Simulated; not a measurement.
# Ti2Pr2B2, BLYP: a self-consistent calculation at fixed positions

Program: an electronic-structure code (development build), plane waves with its own PAW datasets. The cell is a known structure type with other elements put in, at an estimated volume. It was generated, and needn't be a real material.

## Input

Lengths are in Å, energies in eV and positions fractional. Keys for the starting density, mixing and convergence are left out.

```yaml
crystal:
  lattice:
    - [3.88719235, 0.0, 0.0]
    - [0.0, 3.88719235, 0.0]
    - [0.0, 0.0, 7.34012648]
  atoms:
    - { symbol: Ti, position: [0.75, 0.25, 0.0] }
    - { symbol: Ti, position: [0.25, 0.75, 0.0] }
    - { symbol: Pr, position: [0.25, 0.25, 0.651] }
    - { symbol: Pr, position: [0.75, 0.75, 0.349] }
    - { symbol: B, position: [0.25, 0.25, 0.244] }
    - { symbol: B, position: [0.75, 0.75, 0.756] }
kpoints:
  mp_grid: { grid: [5, 5, 3], shift: [0.5, 0.5, 0.5] }
magnetization:
  spin_polarized: false
scf:
  occupations: { method: fermi_dirac, width: 0.0467 }
  lower_state_search: "off"
hamiltonian:
  pseudopotentials: { kind: paw }
  xc: blyp
basis:
  ecutwfc: 420
```

## Result

- Free energy: -19231.8860 eV per cell, -3205.3143 eV per atom (its zero depends on the PAW datasets)
- Energy extrapolated to zero smearing: -19231.8055 eV per cell
- Valence electrons: 56
- k-points at the start of the run: 12
- Spin: not polarised

Electrons near each atom are the smooth valence density's integral over a sphere (radii in Å: Ti 1.40, Pr 1.40, B 1.15). The spheres may overlap, only waves up to 11 Å⁻¹ are summed, and the values aren't ionic charges.

| Atom | Electrons |
|---|---|
| Ti 1 | 10.94 |
| Ti 2 | 10.94 |
| Pr 3 | 10.52 |
| Pr 4 | 10.52 |
| B 5 | 2.57 |
| B 6 | 2.57 |

Long-wave Fourier components of the smooth valence density, as its integral over the cell times exp(-iG·r), in electrons:

| h k l | d, Å | Re | Im |
|---|---|---|---|
| 0 0 1 | 7.340 | 9.13 | 0.00 |
| 0 0 2 | 3.670 | 8.35 | 0.00 |
| 0 1 1 | 3.435 | 7.36 | 0.00 |
| 0 1 -1 | 3.435 | -7.36 | 0.00 |
| 1 0 1 | 3.435 | 7.36 | 0.00 |
| 1 0 -1 | 3.435 | -7.36 | 0.00 |
| 1 1 0 | 2.749 | 1.30 | 0.00 |
| 1 -1 0 | 2.749 | -1.30 | 0.00 |
| 0 1 2 | 2.669 | -8.89 | 0.00 |
| 0 1 -2 | 2.669 | 8.89 | 0.00 |
| 1 0 2 | 2.669 | -8.89 | 0.00 |
| 1 0 -2 | 2.669 | 8.89 | 0.00 |
| 1 1 1 | 2.574 | 17.8 | 0.00 |
| 1 1 -1 | 2.574 | 17.8 | 0.00 |

This state isn't known to be the ground state.
